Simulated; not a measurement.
# HfS2F6, r2SCAN: a self-consistent calculation at fixed positions

Program: an electronic-structure code (development build), plane waves with its own PAW datasets. The cell is a known structure type with other elements put in, at an estimated volume. It was generated, and needn't be a real material.

## Input

Lengths are in Å, energies in eV and positions fractional. Keys for the starting density, mixing and convergence are left out.

```yaml
crystal:
  lattice:
    - [2.641067, 4.574459, 0.0]
    - [-2.641067, 4.574459, 0.0]
    - [0.0, 0.0, 4.931853]
  atoms:
    - { symbol: Hf, position: [0.0, 0.0, 0.0] }
    - { symbol: S, position: [0.3333, 0.3334, 0.5] }
    - { symbol: S, position: [0.6667, 0.6666, 0.5] }
    - { symbol: F, position: [0.0, 0.3278, 0.2554] }
    - { symbol: F, position: [0.6722, 0.0, 0.2554] }
    - { symbol: F, position: [0.3278, 0.6722, 0.2554] }
    - { symbol: F, position: [0.6722, 0.3278, 0.7446] }
    - { symbol: F, position: [0.3278, 0.0, 0.7446] }
    - { symbol: F, position: [0.0, 0.6722, 0.7446] }
kpoints:
  mp_grid: { grid: [4, 4, 4], shift: [0.0, 0.0, 0.0] }
magnetization:
  spin_polarized: false
scf:
  occupations: { method: fermi_dirac, width: 0.0266 }
  lower_state_search: "off"
hamiltonian:
  pseudopotentials: { kind: paw }
  xc: r2scan
basis:
  ecutwfc: 500
```

## Result

- Free energy: -22396.5539 eV per cell, -2488.5060 eV per atom (its zero depends on the PAW datasets)
- Energy extrapolated to zero smearing: -22396.5511 eV per cell
- Valence electrons: 80
- k-points at the start of the run: 24
- Spin: not polarised

Electrons near each atom are the smooth valence density's integral over a sphere (radii in Å: Hf 1.40, S 1.32, F 0.96). The spheres may overlap, only waves up to 11 Å⁻¹ are summed, and the values aren't ionic charges.

| Atom | Electrons |
|---|---|
| Hf 1 | 23.80 |
| S 2 | 5.02 |
| S 3 | 5.02 |
| F 4 | 6.72 |
| F 5 | 6.72 |
| F 6 | 6.72 |
| F 7 | 6.72 |
| F 8 | 6.72 |
| F 9 | 6.72 |

Long-wave Fourier components of the smooth valence density, as its integral over the cell times exp(-iG·r), in electrons:

| h k l | d, Å | Re | Im |
|---|---|---|---|
| 0 0 1 | 4.932 | 11.8 | 0.00 |
| 0 1 0 | 4.574 | 17.7 | 0.00 |
| 1 1 0 | 4.574 | 17.7 | 0.00 |
| 1 0 0 | 4.574 | 17.7 | 0.00 |
| 0 1 1 | 3.354 | 21.2 | 0.00 |
| 0 1 -1 | 3.354 | 21.2 | 0.00 |
| 1 1 1 | 3.354 | 21.2 | 0.00 |
| 1 1 -1 | 3.354 | 21.2 | 0.00 |
| 1 0 1 | 3.354 | 21.2 | 0.00 |
| 1 0 -1 | 3.354 | 21.2 | 0.00 |
| 1 2 0 | 2.641 | 4.56 | 0.00 |
| 1 -1 0 | 2.641 | 4.56 | 0.00 |
| 2 1 0 | 2.641 | 4.56 | 0.00 |
| 0 0 2 | 2.466 | -10.5 | 0.00 |

This state isn't known to be the ground state.
